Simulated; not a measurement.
# CdKNa2O2, a composed functional: a self-consistent calculation at fixed positions

Program: an electronic-structure code (development build), plane waves with its own PAW datasets. The cell is a known structure type with other elements put in, at an estimated volume. It was generated, and needn't be a real material.

## Input

Lengths are in Å, energies in eV and positions fractional. Keys for the starting density, mixing and convergence are left out.

```yaml
crystal:
  lattice:
    - [0.0, 4.542494, 0.0]
    - [4.542494, 0.0, 0.0]
    - [2.271247, 2.271247, -5.716698]
  atoms:
    - { symbol: Cd, position: [0.0, 0.0, 0.0] }
    - { symbol: K, position: [0.581, 0.581, 0.838] }
    - { symbol: Na, position: [0.266, 0.766, 0.468] }
    - { symbol: Na, position: [0.766, 0.266, 0.468] }
    - { symbol: O, position: [0.833, 0.833, 0.334] }
    - { symbol: O, position: [0.159, 0.159, 0.682] }
kpoints:
  mp_grid: { grid: [4, 4, 3], shift: [0.0, 0.0, 0.0] }
magnetization:
  spin_polarized: false
scf:
  occupations: { method: fermi_dirac }
  lower_state_search: "off"
hamiltonian:
  pseudopotentials: { kind: paw }
  xc:
    exchange: { pbe: { weight: 1.0, kappa: 0.876, mu: 0.2109 } }
    correlation: pbe
basis:
  ecutwfc: 420
```

## Result

- Free energy: -13890.4004 eV per cell, -2315.0667 eV per atom (its zero depends on the PAW datasets)
- Energy extrapolated to zero smearing: -13890.3697 eV per cell
- Valence electrons: 59
- k-points at the start of the run: 17
- Spin: not polarised

Electrons near each atom are the smooth valence density's integral over a sphere (radii in Å: Cd 1.40, K 1.40, Na 1.40, O 0.95). The spheres may overlap, only waves up to 11 Å⁻¹ are summed, and the values aren't ionic charges.

| Atom | Electrons |
|---|---|
| Cd 1 | 19.47 |
| K 2 | 7.87 |
| Na 3 | 8.34 |
| Na 4 | 8.34 |
| O 5 | 5.64 |
| O 6 | 5.66 |

Long-wave Fourier components of the smooth valence density, as its integral over the cell times exp(-iG·r), in electrons:

| h k l | d, Å | Re | Im |
|---|---|---|---|
| 0 0 1 | 5.717 | 0.41 | 3.22 |
| 0 1 0 | 4.221 | 16.0 | 3.26 |
| 0 1 1 | 4.221 | 16.0 | -3.26 |
| 1 0 0 | 4.221 | 16.0 | 3.26 |
| 1 0 1 | 4.221 | 16.0 | -3.26 |
| 1 1 1 | 3.212 | 15.1 | 0.00 |
| 1 -1 0 | 3.212 | 15.1 | 0.00 |
| 0 1 2 | 2.920 | 4.03 | -4.21 |
| 0 1 -1 | 2.920 | 4.03 | 4.21 |
| 1 0 2 | 2.920 | 4.03 | -4.21 |
| 1 0 -1 | 2.920 | 4.03 | 4.21 |
| 0 0 2 | 2.858 | 17.9 | 9.96 |
| 1 1 0 | 2.800 | 23.9 | -6.81 |
| 1 1 2 | 2.800 | 23.9 | 6.81 |

This state isn't known to be the ground state.
